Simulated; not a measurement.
# K4Pt4, PBE: a self-consistent calculation at fixed positions

Program: an electronic-structure code (development build), plane waves with its own PAW datasets. The cell is disordered. It was generated, and needn't be a real material.

## Input

Lengths are in Å, energies in eV and positions fractional. Keys for the starting density, mixing and convergence are left out.

```yaml
crystal:
  lattice:
    - [6.974955, 0.207863, -0.119078]
    - [0.478536, 6.304208, 0.588814]
    - [0.566488, -0.369082, 6.802656]
  atoms:
    - { symbol: K, position: [0.051345, 0.174649, 0.651696] }
    - { symbol: K, position: [0.809834, 0.695721, 0.843367] }
    - { symbol: K, position: [0.330201, 0.928729, 0.118062] }
    - { symbol: K, position: [0.342185, 0.643366, 0.612575] }
    - { symbol: Pt, position: [0.577399, 0.185517, 0.764355] }
    - { symbol: Pt, position: [0.882027, 0.175038, 0.160748] }
    - { symbol: Pt, position: [0.193054, 0.447219, 0.057332] }
    - { symbol: Pt, position: [0.765844, 0.599417, 0.329283] }
kpoints:
  mp_grid: { grid: [3, 3, 3], shift: [0.0, 0.5, 0.0] }
magnetization:
  spin_polarized: false
scf:
  occupations: { method: fermi_dirac }
  lower_state_search: "off"
hamiltonian:
  pseudopotentials: { kind: paw }
  xc: pbe
basis:
  ecutwfc: 420
```

## Result

- Free energy: -56237.5753 eV per cell, -7029.6969 eV per atom (its zero depends on the PAW datasets)
- Energy extrapolated to zero smearing: -56237.4155 eV per cell
- Valence electrons: 108
- k-points at the start of the run: 14
- Spin: not polarised

Electrons near each atom are the smooth valence density's integral over a sphere (radii in Å: K 1.40, Pt 1.40). The spheres may overlap, only waves up to 11 Å⁻¹ are summed, and the values aren't ionic charges.

| Atom | Electrons |
|---|---|
| K 1 | 7.82 |
| K 2 | 7.84 |
| K 3 | 7.84 |
| K 4 | 7.83 |
| Pt 5 | 16.66 |
| Pt 6 | 16.57 |
| Pt 7 | 16.65 |
| Pt 8 | 16.60 |

Long-wave Fourier components of the smooth valence density, as its integral over the cell times exp(-iG·r), in electrons:

| h k l | d, Å | Re | Im |
|---|---|---|---|
| 1 0 0 | 6.929 | 7.09 | 11.3 |
| 0 0 1 | 6.817 | 17.4 | -5.19 |
| 0 1 0 | 6.311 | -11.6 | -15.5 |
| 1 0 1 | 5.012 | 12.7 | -28.1 |
| 1 1 0 | 4.919 | -3.73 | -2.71 |
| 0 1 1 | 4.723 | 7.93 | -2.32 |
| 1 0 -1 | 4.720 | 1.18 | 8.64 |
| 0 1 -1 | 4.545 | -4.99 | -20.4 |
| 1 -1 0 | 4.448 | -5.85 | 9.33 |
| 1 1 1 | 4.134 | -28.8 | 13.2 |
| 1 1 -1 | 3.858 | 16.1 | 10.7 |
| 1 -1 1 | 3.745 | -1.19 | 8.32 |
| 1 -1 -1 | 3.706 | -15.4 | 15.3 |
| 2 0 0 | 3.465 | -18.1 | 6.78 |

This state isn't known to be the ground state.
